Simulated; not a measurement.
# H4, PBE: a self-consistent calculation at fixed positions

Program: an electronic-structure code (development build), plane waves with its own PAW datasets. The cell is disordered. It was generated, and needn't be a real material.

## Input

Lengths are in Å, energies in eV and positions fractional. Keys for the starting density, mixing and convergence are left out.

```yaml
crystal:
  lattice:
    - [4.738864, 0.047349, 0.292434]
    - [0.575198, 5.827739, -0.620658]
    - [-0.448124, 0.149716, 5.187299]
  atoms:
    - { symbol: H, position: [0.073555, 0.767129, 0.429337] }
    - { symbol: H, position: [0.100488, 0.127567, 0.963031] }
    - { symbol: H, position: [0.637959, 0.7099, 0.915091] }
    - { symbol: H, position: [0.519431, 0.289287, 0.460247] }
kpoints:
  mp_grid: { grid: [4, 3, 4], shift: [0.5, 0.5, 0.0] }
magnetization:
  spin_polarized: false
scf:
  occupations: { method: fermi_dirac }
  lower_state_search: "off"
hamiltonian:
  pseudopotentials: { kind: paw }
  xc: pbe
basis:
  ecutwfc: 420
```

## Result

- Free energy: -51.4804 eV per cell, -12.8701 eV per atom (its zero depends on the PAW datasets)
- Energy extrapolated to zero smearing: -51.3758 eV per cell
- Valence electrons: 4
- k-points at the start of the run: 24
- Spin: not polarised

Electrons near each atom are the smooth valence density's integral over a sphere (radii in Å: H 0.66). The spheres may overlap, only waves up to 11 Å⁻¹ are summed, and the values aren't ionic charges.

| Atom | Electrons |
|---|---|
| H 1 | 0.39 |
| H 2 | 0.39 |
| H 3 | 0.39 |
| H 4 | 0.40 |

Long-wave Fourier components of the smooth valence density, as its integral over the cell times exp(-iG·r), in electrons:

| h k l | d, Å | Re | Im |
|---|---|---|---|
| 0 1 0 | 5.839 | 0.26 | 0.23 |
| 0 0 1 | 5.189 | -0.03 | 0.05 |
| 1 0 0 | 4.723 | 0.04 | -0.13 |
| 0 1 -1 | 4.049 | 0.53 | 0.10 |
| 1 1 0 | 3.864 | 0.30 | -0.01 |
| 0 1 1 | 3.728 | 0.30 | 0.14 |
| 1 0 -1 | 3.521 | 0.50 | 0.39 |
| 1 -1 0 | 3.506 | 1.02 | -0.81 |
| 1 0 1 | 3.466 | -0.02 | 0.05 |
| 1 1 -1 | 3.205 | -1.34 | -1.51 |
| 1 1 1 | 3.003 | 0.02 | -1.99 |
| 1 -1 1 | 2.958 | 0.51 | 1.57 |
| 0 2 0 | 2.919 | -1.36 | -0.38 |
| 1 -1 -1 | 2.855 | 1.36 | 0.74 |

This state isn't known to be the ground state.
